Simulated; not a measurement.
# Na2F2, r2SCAN: a self-consistent calculation at fixed positions

Program: an electronic-structure code (development build), plane waves with its own PAW datasets. The cell is a known structure type with other elements put in, at an estimated volume, with no exact symmetry. It was generated, and needn't be a real material.

## Input

Lengths are in Å, energies in eV and positions fractional. Keys for the starting density, mixing and convergence are left out.

```yaml
crystal:
  lattice:
    - [-2.33388912, -0.03497817, 2.29641371]
    - [2.28772572, 0.00285978, 2.25025031]
    - [0.03783893, 4.65041411, -0.03211839]
  atoms:
    - { symbol: Na, position: [0.993245, 0.987834, 0.991619] }
    - { symbol: Na, position: [0.493036, 0.513212, 0.507928] }
    - { symbol: F, position: [0.011358, 0.993576, 0.51001] }
    - { symbol: F, position: [0.50574, 0.500973, 0.006447] }
kpoints:
  mp_grid: { grid: [6, 6, 4], shift: [0.0, 0.0, 0.5] }
magnetization:
  spin_polarized: false
scf:
  occupations: { method: fermi_dirac }
hamiltonian:
  pseudopotentials: { kind: paw }
  xc: r2scan
basis:
  ecutwfc: 500
```

## Result

- Free energy: -4602.7098 eV per cell, -1150.6775 eV per atom (its zero depends on the PAW datasets)
- Energy extrapolated to zero smearing: -4602.7098 eV per cell
- Valence electrons: 32
- k-points at the start of the run: 72
- Spin: not polarised

Electrons near each atom are the smooth valence density's integral over a sphere (radii in Å: Na 1.40, F 0.96). The spheres may overlap, only waves up to 11 Å⁻¹ are summed, and the values aren't ionic charges.

| Atom | Electrons |
|---|---|
| Na 1 | 8.47 |
| Na 2 | 8.47 |
| F 3 | 6.75 |
| F 4 | 6.75 |

Long-wave Fourier components of the smooth valence density, as its integral over the cell times exp(-iG·r), in electrons:

| h k l | d, Å | Re | Im |
|---|---|---|---|
| 0 0 1 | 4.650 | 0.01 | 0.93 |
| 1 0 0 | 3.273 | -0.01 | -0.22 |
| 0 1 0 | 3.208 | 0.00 | 1.37 |
| 1 0 -1 | 2.704 | 2.25 | 0.55 |
| 1 0 1 | 2.650 | 2.35 | 1.66 |
| 0 1 1 | 2.643 | 2.21 | 0.34 |
| 0 1 -1 | 2.639 | 2.34 | -0.77 |
| 0 0 2 | 2.325 | 21.1 | -0.93 |
| 1 -1 0 | 2.310 | 21.0 | -0.12 |
| 1 1 0 | 2.273 | 20.8 | 0.12 |
| 1 -1 -1 | 2.082 | 0.07 | -1.20 |
| 1 -1 1 | 2.056 | 0.07 | 0.12 |
| 1 1 -1 | 2.053 | -0.01 | 0.16 |
| 1 1 1 | 2.031 | -0.05 | 1.45 |

This state isn't known to be the ground state.
